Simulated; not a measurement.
# Eu2Si2K2S8, r2SCAN: a self-consistent calculation at fixed positions

Program: an electronic-structure code (development build), plane waves with its own PAW datasets. The cell is a slab in vacuum. It was generated, and needn't be a real material.

## Input

Lengths are in Å, energies in eV and positions fractional. Keys for the starting density, mixing and convergence are left out.

```yaml
crystal:
  lattice:
    - [8.644734, 0.0, 0.0]
    - [-1.904993, 6.193773, 0.0]
    - [0.0, 0.0, 15.521058]
  atoms:
    - { symbol: Eu, position: [0.463426, 0.279856, 0.070864] }
    - { symbol: Eu, position: [0.582023, 0.6909, 0.290363] }
    - { symbol: Si, position: [0.323112, 0.731962, 0.064475] }
    - { symbol: Si, position: [0.68173, 0.243872, 0.2706] }
    - { symbol: K, position: [0.909338, 0.189417, 0.053982] }
    - { symbol: K, position: [0.098716, 0.739663, 0.280612] }
    - { symbol: S, position: [0.749698, 0.464197, 0.386061] }
    - { symbol: S, position: [0.296064, 0.524915, 0.183733] }
    - { symbol: S, position: [0.753951, 0.520427, 0.181469] }
    - { symbol: S, position: [0.304199, 0.451995, 0.407547] }
    - { symbol: S, position: [0.168199, 0.904071, 0.070774] }
    - { symbol: S, position: [0.855351, 0.040933, 0.280005] }
    - { symbol: S, position: [0.474702, 0.092899, 0.251489] }
    - { symbol: S, position: [0.556043, 0.902551, 0.038367] }
kpoints:
  mp_grid: { grid: [2, 3, 1], shift: [0.0, 0.0, 0.0] }
magnetization:
  spin_polarized: false
scf:
  occupations: { method: fermi_dirac, width: 0.0362 }
  lower_state_search: standard
hamiltonian:
  pseudopotentials: { kind: paw }
  xc: r2scan
basis:
  ecutwfc: 500
```

## Result

- Free energy: -29167.9118 eV per cell, -2083.4223 eV per atom (its zero depends on the PAW datasets)
- Energy extrapolated to zero smearing: -29167.8663 eV per cell
- Valence electrons: 108
- k-points at the start of the run: 4
- Spin: not polarised

Electrons near each atom are the smooth valence density's integral over a sphere (radii in Å: Eu 1.40, Si 1.40, K 1.40, S 1.32). The spheres may overlap, only waves up to 11 Å⁻¹ are summed, and the values aren't ionic charges.

| Atom | Electrons |
|---|---|
| Eu 1 | 14.62 |
| Eu 2 | 14.62 |
| Si 3 | 3.99 |
| Si 4 | 4.39 |
| K 5 | 7.79 |
| K 6 | 7.82 |
| S 7 | 5.27 |
| S 8 | 5.32 |
| S 9 | 5.44 |
| S 10 | 4.94 |
| S 11 | 5.50 |
| S 12 | 5.32 |
| S 13 | 5.73 |
| S 14 | 5.49 |

Long-wave Fourier components of the smooth valence density, as the integral over the cell of the density times exp(-iG·r), in electrons:

| h k l | d, Å | Re | Im |
|---|---|---|---|
| 0 0 1 | 15.521 | 25.1 | -73.0 |
| 1 0 0 | 8.263 | -25.4 | 4.81 |
| 0 0 2 | 7.761 | -12.3 | -10.5 |
| 1 0 1 | 7.294 | -1.10 | 10.6 |
| 1 0 -1 | 7.294 | -15.1 | -22.3 |
| 0 1 0 | 6.194 | -8.03 | 0.45 |
| 1 -1 0 | 5.849 | 3.73 | -2.49 |
| 0 1 1 | 5.753 | 19.1 | -3.27 |
| 0 1 -1 | 5.753 | 4.12 | -20.8 |
| 1 0 2 | 5.657 | -7.05 | -5.96 |
| 1 0 -2 | 5.657 | 9.47 | -14.7 |
| 1 -1 1 | 5.474 | -5.89 | -9.33 |
| 1 -1 -1 | 5.474 | -2.79 | -1.34 |
| 0 0 3 | 5.174 | 23.0 | -8.34 |

This state isn't known to be the ground state. Spin polarisation was switched off, and a magnetic state may lie much lower.
